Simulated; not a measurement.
# Sr2O6Fe2, PBE +U: a self-consistent calculation at fixed positions

Program: an electronic-structure code (development build), plane waves with its own PAW datasets. The cell is a known structure type with other elements put in, at an estimated volume. It was generated, and needn't be a real material.

## Input

Lengths are in Å, energies in eV and positions fractional. Keys for the starting density, mixing and convergence are left out.

```yaml
crystal:
  lattice:
    - [0.0, 5.40845171, 0.0]
    - [5.40845171, 0.0, 0.0]
    - [2.70422635, 2.70422635, -3.82546691]
  atoms:
    - { symbol: Sr, position: [0.75, 0.25, 0.5] }
    - { symbol: Sr, position: [0.25, 0.75, 0.5] }
    - { symbol: O, position: [0.25, 0.25, 0.5] }
    - { symbol: O, position: [0.75, 0.75, 0.5] }
    - { symbol: Fe, position: [0.0, 0.0, 0.0], spin: 4.0 }
    - { symbol: Fe, position: [0.5, 0.5, 0.0], spin: 4.0 }
    - { symbol: O, position: [0.7451, 0.2451, 0.0] }
    - { symbol: O, position: [0.2451, 0.2549, 0.0] }
    - { symbol: O, position: [0.2549, 0.7549, 0.0] }
    - { symbol: O, position: [0.7549, 0.7451, 0.0] }
kpoints:
  mp_grid: { grid: [4, 4, 5], shift: [0.5, 0.5, 0.5] }
magnetization:
  spin_polarized: true
  magnetic_field: 9.47
scf:
  occupations: { method: fermi_dirac }
hamiltonian:
  pseudopotentials: { kind: paw }
  xc: pbe
  hubbard:
    projectors: all-electron-ortho-atomic
    sites: [{ species: Fe, l: d, u_eff: 6.14 }]
basis:
  ecutwfc: 420
```

## Result

- Free energy: -19451.7201 eV per cell, -1945.1720 eV per atom (its zero depends on the PAW datasets)
- Energy extrapolated to zero smearing: -19451.6843 eV per cell
- Valence electrons: 88
- k-points at the start of the run: 26
- Spin: collinear
- Total spin moment of the cell: about 8.2 μB

Electrons near each atom are the smooth valence density's integral over a sphere (radii in Å: Sr 1.40, O 0.95, Fe 1.40). The spheres may overlap, only waves up to 11 Å⁻¹ are summed, and the values aren't ionic charges. The spin moments are the program's own, from other spheres that don't overlap.

| Atom | Electrons | Spin moment, μB |
|---|---|---|
| Sr 1 | 8.10 | 0.01 |
| Sr 2 | 8.10 | 0.01 |
| O 3 | 5.71 | 0.04 |
| O 4 | 5.71 | 0.04 |
| Fe 5 | 16.60 | 3.59 |
| Fe 6 | 16.60 | 3.59 |
| O 7 | 5.71 | 0.03 |
| O 8 | 5.71 | 0.03 |
| O 9 | 5.71 | 0.03 |
| O 10 | 5.71 | 0.03 |

Long-wave Fourier components of the smooth valence density, as the integral over the cell of the density times exp(-iG·r), in electrons:

| h k l | d, Å | Re | Im |
|---|---|---|---|
| 0 0 1 | 3.825 | 23.1 | 0.00 |
| 1 -1 0 | 3.824 | 23.1 | 0.00 |
| 1 1 1 | 3.824 | 23.1 | 0.00 |
| 1 -1 1 | 2.705 | 20.6 | 0.00 |
| 1 1 0 | 2.705 | 20.6 | 0.00 |
| 1 1 2 | 2.705 | 20.6 | 0.00 |
| 1 -1 -1 | 2.705 | 20.6 | 0.00 |
| 0 2 1 | 2.704 | 20.6 | 0.00 |
| 2 0 1 | 2.704 | 20.6 | 0.00 |
| 1 2 1 | 2.306 | 0.89 | 0.00 |
| 1 2 2 | 2.306 | 0.89 | 0.00 |
| 1 -2 0 | 2.306 | -0.89 | 0.00 |
| 1 -2 -1 | 2.306 | -0.89 | 0.00 |
| 2 1 1 | 2.306 | -0.89 | 0.00 |

This state isn't known to be the ground state.
